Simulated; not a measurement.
# MoPd3, r2SCAN with spin-orbit coupling: a self-consistent calculation at fixed positions

Program: an electronic-structure code (development build), plane waves with its own PAW datasets. The cell is a known structure type with other elements put in, at an estimated volume. It was generated, and needn't be a real material.

## Input

Lengths are in Å, energies in eV and positions fractional. Keys for the starting density, mixing and convergence are left out.

```yaml
crystal:
  lattice:
    - [3.825523, 0.0, 0.0]
    - [0.0, 3.825523, 0.0]
    - [0.0, 0.0, 3.825523]
  atoms:
    - { symbol: Mo, position: [0.0, 0.0, 0.0] }
    - { symbol: Pd, position: [0.0, 0.5, 0.5] }
    - { symbol: Pd, position: [0.5, 0.0, 0.5] }
    - { symbol: Pd, position: [0.5, 0.5, 0.0] }
kpoints:
  mp_grid: { grid: [5, 5, 5], shift: [0.0, 0.0, 0.0] }
magnetization:
  noncollinear: true
  spin_orbit: true
scf:
  occupations: { method: fermi_dirac }
hamiltonian:
  pseudopotentials: { kind: paw_fr }
  xc: r2scan
basis:
  ecutwfc: 500
```

## Result

- Free energy: -25896.6977 eV per cell, -6474.1744 eV per atom (its zero depends on the PAW datasets)
- Energy extrapolated to zero smearing: -25896.6026 eV per cell
- Valence electrons: 68
- k-points at the start of the run: 10
- Spin: spinor wavefunctions, with every site's spin moment under 0.01 μB

Electrons near each atom are the smooth valence density's integral over a sphere (radii in Å: Mo 1.40, Pd 1.40). The spheres may overlap, only waves up to 11 Å⁻¹ are summed, and the values aren't ionic charges.

| Atom | Electrons |
|---|---|
| Mo 1 | 12.69 |
| Pd 2 | 17.65 |
| Pd 3 | 17.65 |
| Pd 4 | 17.65 |

Long-wave Fourier components of the smooth valence density, as its integral over the cell times exp(-iG·r), in electrons:

| h k l | d, Å | Re | Im |
|---|---|---|---|
| 0 0 1 | 3.825 | -4.17 | 0.00 |
| 0 1 0 | 3.825 | -4.17 | 0.00 |
| 1 0 0 | 3.825 | -4.17 | 0.00 |
| 0 1 1 | 2.705 | -3.82 | 0.00 |
| 0 1 -1 | 2.705 | -3.82 | 0.00 |
| 1 0 1 | 2.705 | -3.82 | 0.00 |
| 1 0 -1 | 2.705 | -3.82 | 0.00 |
| 1 1 0 | 2.705 | -3.82 | 0.00 |
| 1 -1 0 | 2.705 | -3.82 | 0.00 |
| 1 1 1 | 2.209 | 30.6 | 0.00 |
| 1 1 -1 | 2.209 | 30.6 | 0.00 |
| 1 -1 1 | 2.209 | 30.6 | 0.00 |
| 1 -1 -1 | 2.209 | 30.6 | 0.00 |
| 0 0 2 | 1.913 | 24.6 | 0.00 |

A later search on this cell and these settings reached a state 54 meV per atom lower, so the state above isn't the ground state.
